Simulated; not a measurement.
# Mn2Se2, r2SCAN0: a self-consistent calculation at fixed positions

Program: an electronic-structure code (development build), plane waves with its own PAW datasets. The cell is a crystal's, with a point defect. It was generated, and needn't be a real material.

## Input

Lengths are in Å, energies in eV and positions fractional. Keys for the starting density, mixing and convergence are left out.

```yaml
crystal:
  lattice:
    - [-2.856258, 5.721435, 2.704066]
    - [2.701466, -0.013299, 2.575872]
    - [2.767933, 2.856438, -0.079766]
  atoms:
    - { symbol: Mn, position: [0.985431, 0.96431, 0.034638], spin: 4.5 }
    - { symbol: Se, position: [0.493847, 0.502228, 0.004546] }
    - { symbol: Se, position: [0.238756, 0.73606, 0.528037] }
    - { symbol: Mn, position: [0.762429, 0.256446, 0.479457], spin: 4.5 }
kpoints:
  mp_grid: { grid: [2, 3, 3], shift: [0, 0, 0] }
magnetization:
  spin_polarized: true
scf:
  occupations: { method: fermi_dirac }
hamiltonian:
  pseudopotentials: { kind: paw }
  xc: r2scan0
basis:
  ecutwfc: 500
```

## Result

The hybrid ran on the mesh above. Its free energy and density were then corrected to a 3×6×6 mesh, by adding the change that an r2SCAN run showed between the two meshes.

- Free energy: -18759.5863 eV per cell, -4689.8966 eV per atom (its zero depends on the PAW datasets)
- Valence electrons: 62
- k-points at the start of the run: 10
- Spin: collinear
- Total spin moment of the cell: about -0.8 μB

Electrons near each atom are the smooth valence density's integral over a sphere (radii in Å: Mn 1.40, Se 1.40). The spheres may overlap, only waves up to 11 Å⁻¹ are summed, and the values aren't ionic charges. The spin moments are the program's own, from other spheres that don't overlap.

| Atom | Electrons | Spin moment, μB |
|---|---|---|
| Mn 1 | 13.94 | 4.19 |
| Se 2 | 14.93 | -0.36 |
| Se 3 | 14.93 | -0.51 |
| Mn 4 | 13.90 | -4.46 |

Long-wave Fourier components of the smooth valence density, as its integral over the cell times exp(-iG·r), in electrons:

| h k l | d, Å | Re | Im |
|---|---|---|---|
| 1 0 0 | 6.477 | 1.09 | -0.28 |
| 1 0 1 | 3.435 | 1.01 | -0.86 |
| 0 1 1 | 3.282 | -2.65 | -0.13 |
| 0 0 1 | 3.243 | 0.03 | -2.04 |
| 2 0 0 | 3.239 | 0.09 | 2.86 |
| 0 1 0 | 3.186 | -2.39 | 3.19 |
| 1 -1 0 | 3.134 | -0.07 | -0.23 |
| 1 1 1 | 3.114 | -0.02 | 1.07 |
| 2 0 1 | 2.862 | 41.0 | -0.51 |
| 1 -1 -1 | 2.770 | 39.7 | 1.65 |
| 1 1 0 | 2.645 | 38.1 | 3.60 |
| 2 -1 0 | 2.559 | -2.01 | -0.77 |
| 1 0 -1 | 2.556 | -5.27 | 2.59 |
| 2 1 1 | 2.492 | -1.72 | 1.84 |

This state isn't known to be the ground state.
